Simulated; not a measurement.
# O4Bi2Cl2Cd2, PBE: a self-consistent calculation at fixed positions

Program: an electronic-structure code (development build), plane waves with its own PAW datasets. The cell is a crystal's, with a point defect. It was generated, and needn't be a real material.

## Input

Lengths are in Å, energies in eV and positions fractional. Keys for the starting density, mixing and convergence are left out.

```yaml
crystal:
  lattice:
    - [7.501163, -0.073599, 0.156548]
    - [-0.040154, 4.216571, -0.032595]
    - [-1.07474, -0.035001, 6.057175]
  atoms:
    - { symbol: O, position: [0.848518, 0.261894, 0.502144] }
    - { symbol: O, position: [0.099719, 0.732881, 0.480992] }
    - { symbol: Bi, position: [0.407183, 0.293346, 0.535921] }
    - { symbol: O, position: [0.604258, 0.740936, 0.439081] }
    - { symbol: Cl, position: [0.777717, 0.777757, 0.997689] }
    - { symbol: Cl, position: [0.167179, 0.264739, 0.989726] }
    - { symbol: Cd, position: [0.908987, 0.766567, 0.675163] }
    - { symbol: Cd, position: [0.075891, 0.263683, 0.352438] }
    - { symbol: O, position: [0.590878, 0.259275, 0.278219] }
    - { symbol: Bi, position: [0.410319, 0.774719, 0.757678] }
kpoints:
  mp_grid: { grid: [3, 4, 3], shift: [0.0, 0.5, 0.5] }
magnetization:
  spin_polarized: false
scf:
  occupations: { method: methfessel_paxton, width: 0.076 }
  lower_state_search: "off"
hamiltonian:
  pseudopotentials: { kind: paw }
  xc: pbe
basis:
  ecutwfc: 420
```

## Result

- Free energy: -45718.6024 eV per cell, -4571.8602 eV per atom (its zero depends on the PAW datasets)
- Energy extrapolated to zero smearing: -45718.6043 eV per cell
- Valence electrons: 108
- k-points at the start of the run: 18
- Spin: not polarised

Electrons near each atom are the smooth valence density's integral over a sphere (radii in Å: O 0.95, Bi 1.40, Cl 1.28, Cd 1.40). The spheres may overlap, only waves up to 11 Å⁻¹ are summed, and the values aren't ionic charges.

| Atom | Electrons |
|---|---|
| O 1 | 5.45 |
| O 2 | 5.60 |
| Bi 3 | 13.19 |
| O 4 | 5.33 |
| Cl 5 | 6.21 |
| Cl 6 | 6.22 |
| Cd 7 | 18.88 |
| Cd 8 | 19.03 |
| O 9 | 5.25 |
| Bi 10 | 13.00 |

Long-wave Fourier components of the smooth valence density, as its integral over the cell times exp(-iG·r), in electrons:

| h k l | d, Å | Re | Im |
|---|---|---|---|
| 1 0 0 | 7.412 | 12.7 | -3.98 |
| 0 0 1 | 6.078 | -35.8 | 8.97 |
| 1 0 -1 | 5.102 | -2.71 | 7.61 |
| 1 0 1 | 4.380 | -8.98 | -2.74 |
| 0 1 0 | 4.216 | -2.03 | 0.19 |
| 2 0 0 | 3.706 | 19.4 | 7.25 |
| 1 -1 0 | 3.699 | 17.5 | 3.99 |
| 1 1 0 | 3.631 | -15.7 | 1.76 |
| 0 1 -1 | 3.488 | 37.7 | 3.76 |
| 0 1 1 | 3.440 | -29.4 | 10.9 |
| 2 0 -1 | 3.406 | 19.2 | -4.12 |
| 1 -1 -1 | 3.253 | -13.9 | 2.47 |
| 1 1 -1 | 3.246 | 11.0 | -6.17 |
| 1 -1 1 | 3.074 | 9.55 | 4.39 |

This state isn't known to be the ground state.
